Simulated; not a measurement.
# MgN2Be2, PBE: a self-consistent calculation at fixed positions

Program: an electronic-structure code (development build), plane waves with its own PAW datasets. The cell matches entry 1535035 of the Crystallography Open Database, at 1.007 times its volume per atom.

## Input

Lengths are in Å, energies in eV and positions fractional. Keys for the starting density, mixing and convergence are left out.

```yaml
crystal:
  lattice:
    - [1.481035, 2.565223, 0.0]
    - [-1.481035, 2.565223, 0.0]
    - [0.0, 0.0, 5.099655]
  atoms:
    - { symbol: Mg, position: [0.0, 0.0, 0.0] }
    - { symbol: "N", position: [0.33333, 0.33334, 0.2759] }
    - { symbol: "N", position: [0.66667, 0.66666, 0.7241] }
    - { symbol: Be, position: [0.33333, 0.33334, 0.622] }
    - { symbol: Be, position: [0.66667, 0.66666, 0.378] }
kpoints:
  mp_grid: { grid: [7, 7, 4], shift: [0.0, 0.0, 0.0] }
magnetization:
  spin_polarized: false
scf:
  occupations: { method: fermi_dirac }
  lower_state_search: "off"
hamiltonian:
  pseudopotentials: { kind: paw }
  xc: pbe
basis:
  ecutwfc: 420
```

## Result

- Free energy: -2882.4721 eV per cell, -576.4944 eV per atom (its zero depends on the PAW datasets)
- Energy extrapolated to zero smearing: -2882.4721 eV per cell
- Valence electrons: 24
- k-points at the start of the run: 28
- Spin: not polarised

Electrons near each atom are the smooth valence density's integral over a sphere (radii in Å: Mg 1.40, N 1.02, Be 1.31). The spheres may overlap, only waves up to 11 Å⁻¹ are summed, and the values aren't ionic charges.

| Atom | Electrons |
|---|---|
| Mg 1 | 9.62 |
| N 2 | 5.12 |
| N 3 | 5.12 |
| Be 4 | 3.55 |
| Be 5 | 3.55 |

Long-wave Fourier components of the smooth valence density, as the integral over the cell of the density times exp(-iG·r), in electrons:

| h k l | d, Å | Re | Im |
|---|---|---|---|
| 0 0 1 | 5.100 | 5.27 | 0.00 |
| 0 1 0 | 2.565 | 3.18 | 0.00 |
| 1 0 0 | 2.565 | 3.18 | 0.00 |
| 1 1 0 | 2.565 | 3.18 | 0.00 |
| 0 0 2 | 2.550 | 0.84 | 0.00 |
| 0 1 1 | 2.292 | 2.62 | 0.00 |
| 0 1 -1 | 2.292 | 11.1 | 0.00 |
| 1 0 1 | 2.292 | 2.62 | 0.00 |
| 1 0 -1 | 2.292 | 11.1 | 0.00 |
| 1 1 1 | 2.292 | 11.1 | 0.00 |
| 1 1 -1 | 2.292 | 2.62 | 0.00 |
| 1 1 2 | 1.808 | 6.09 | 0.00 |
| 1 1 -2 | 1.808 | 7.86 | 0.00 |
| 0 1 2 | 1.808 | 7.86 | 0.00 |

This state isn't known to be the ground state.
